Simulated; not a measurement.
# N2SbEr2, PBEsol +U with spin-orbit coupling: a self-consistent calculation at fixed positions

Program: an electronic-structure code (development build), plane waves with its own PAW datasets. The cell is a known structure type with other elements put in, at an estimated volume. It was generated, and needn't be a real material.

## Input

Lengths are in Å, energies in eV and positions fractional. Keys for the starting density, mixing and convergence are left out.

```yaml
crystal:
  lattice:
    - [0.0, 3.95542, 0.0]
    - [3.95542, 0.0, 0.0]
    - [1.97771, 1.97771, -6.628186]
  atoms:
    - { symbol: "N", position: [0.25, 0.75, 0.5] }
    - { symbol: "N", position: [0.75, 0.25, 0.5] }
    - { symbol: Sb, position: [0.0, 0.0, 0.0] }
    - { symbol: Er, position: [0.344, 0.344, 0.312], spin: 3, spin_axis: [0.27491, 0.27491, -0.92133] }
    - { symbol: Er, position: [0.656, 0.656, 0.688], spin: 3, spin_axis: [0.27491, 0.27491, -0.92133] }
kpoints:
  mp_grid: { grid: [5, 5, 3], shift: [0.0, 0.0, 0.5] }
magnetization:
  noncollinear: true
  spin_orbit: true
scf:
  occupations: { method: fermi_dirac, width: 0.0988 }
hamiltonian:
  pseudopotentials: { kind: paw_fr }
  xc: pbesol
  hubbard:
    projectors: all-electron-ortho-atomic
    sites: [{ species: Er, l: f, u_eff: 6.72 }]
basis:
  ecutwfc: 420
```

## Result

- Free energy: -31144.1287 eV per cell, -6228.8257 eV per atom (its zero depends on the PAW datasets)
- Energy extrapolated to zero smearing: -31144.0529 eV per cell
- Valence electrons: 69
- k-points at the start of the run: 24
- Spin: spinor wavefunctions
- Total spin moment of the cell: about (1.1, 1.1, -4.2) μB

Electrons near each atom are the smooth valence density's integral over a sphere (radii in Å: N 1.02, Sb 1.40, Er 1.40). The spheres may overlap, only waves up to 11 Å⁻¹ are summed, and the values aren't ionic charges. The spin moments are the program's own, under a smooth weight round each atom that overlaps its neighbours', so an atom can show some of a neighbour's spin and they needn't add up to the total.

| Atom | Electrons | Spin moment (x, y, z), μB |
|---|---|---|
| N 1 | 4.67 | -0.06, -0.06, 0.26 |
| N 2 | 4.67 | -0.06, -0.06, 0.26 |
| Sb 3 | 13.01 | -0.01, -0.01, 0.06 |
| Er 4 | 19.90 | 0.63, 0.63, -2.41 |
| Er 5 | 19.90 | 0.63, 0.63, -2.41 |

Eigenvalues of the Hubbard occupation matrices (spin and orbital together):

- Er 4 4f: 0.01 0.01 0.02 1.00 1.00 1.00 1.00 1.00 1.00 1.00 1.00 1.00 1.00 1.00
- Er 5 4f: 0.01 0.01 0.02 1.00 1.00 1.00 1.00 1.00 1.00 1.00 1.00 1.00 1.00 1.00

Long-wave Fourier components of the smooth valence density, as its integral over the cell times exp(-iG·r), in electrons:

| h k l | d, Å | Re | Im |
|---|---|---|---|
| 0 0 1 | 6.628 | -11.2 | 0.00 |
| 0 1 0 | 3.790 | -7.69 | 0.00 |
| 0 1 1 | 3.790 | -7.68 | 0.00 |
| 1 0 0 | 3.790 | -7.69 | 0.00 |
| 1 0 1 | 3.790 | -7.68 | 0.00 |
| 0 0 2 | 3.314 | -4.72 | 0.00 |
| 0 1 2 | 2.947 | 36.5 | 0.00 |
| 0 1 -1 | 2.947 | 36.5 | 0.00 |
| 1 0 2 | 2.947 | 36.5 | 0.00 |
| 1 0 -1 | 2.947 | 36.5 | 0.00 |
| 1 1 1 | 2.797 | 29.2 | 0.00 |
| 1 -1 0 | 2.797 | 29.2 | 0.00 |
| 1 1 0 | 2.577 | 3.79 | 0.00 |
| 1 1 2 | 2.577 | 3.78 | 0.00 |

This state isn't known to be the ground state. An open f shell has many self-consistent states, and a run often ends in a higher one.
